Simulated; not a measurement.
# NdSe2Rb, a composed functional: a self-consistent calculation at fixed positions

Program: an electronic-structure code (development build), plane waves with its own PAW datasets. The cell is a known structure type with other elements put in, then strained and with its atoms displaced. It was generated, and needn't be a real material.

## Input

Lengths are in Å, energies in eV and positions fractional. Keys for the starting density, mixing and convergence are left out.

```yaml
crystal:
  lattice:
    - [2.226809, 3.710398, -0.006107]
    - [-2.18449, 3.685965, -0.033628]
    - [-2.148521, 1.178765, 7.854367]
  atoms:
    - { symbol: Nd, position: [0.493406, 0.952175, 0.516445] }
    - { symbol: Se, position: [0.231937, 0.554527, 0.688567] }
    - { symbol: Se, position: [0.769012, 0.470305, 0.279337] }
    - { symbol: Rb, position: [0.9612, 0.035362, 0.999913] }
kpoints:
  mp_grid: { grid: [5, 5, 3], shift: [0.0, 0.5, 0.5] }
magnetization:
  spin_polarized: false
scf:
  occupations: { method: fermi_dirac, width: 0.1474 }
  lower_state_search: standard
hamiltonian:
  pseudopotentials: { kind: paw }
  xc: { exchange: r2scan, correlation: pbesol }
basis:
  ecutwfc: 500
```

## Result

- Free energy: -21613.6527 eV per cell, -5403.4132 eV per atom (its zero depends on the PAW datasets)
- Energy extrapolated to zero smearing: -21613.3628 eV per cell
- Valence electrons: 55
- k-points at the start of the run: 38
- Spin: not polarised

Electrons near each atom are the smooth valence density's integral over a sphere (radii in Å: Nd 1.40, Se 1.40, Rb 1.40). The spheres may overlap, only waves up to 11 Å⁻¹ are summed, and the values aren't ionic charges.

| Atom | Electrons |
|---|---|
| Nd 1 | 11.46 |
| Se 2 | 15.24 |
| Se 3 | 15.08 |
| Rb 4 | 7.49 |

Long-wave Fourier components of the smooth valence density, as its integral over the cell times exp(-iG·r), in electrons:

| h k l | d, Å | Re | Im |
|---|---|---|---|
| 0 0 1 | 7.874 | -12.8 | 0.31 |
| 0 0 2 | 3.937 | -7.17 | -6.06 |
| 1 0 0 | 3.762 | -0.13 | 0.92 |
| 0 1 1 | 3.713 | -2.32 | -2.75 |
| 1 1 0 | 3.659 | 1.32 | -2.88 |
| 1 0 -1 | 3.618 | -11.2 | 4.89 |
| 0 1 0 | 3.608 | -11.0 | 3.08 |
| 1 1 1 | 3.518 | -11.4 | 1.51 |
| 1 0 1 | 3.208 | 32.5 | 2.73 |
| 0 1 2 | 3.154 | 32.7 | 2.35 |
| 1 1 -1 | 3.149 | 30.8 | -0.70 |
| 0 1 -1 | 2.970 | 9.29 | -5.50 |
| 1 0 -2 | 2.957 | 7.11 | -2.54 |
| 1 1 2 | 2.897 | 6.50 | 0.28 |

This state isn't known to be the ground state.
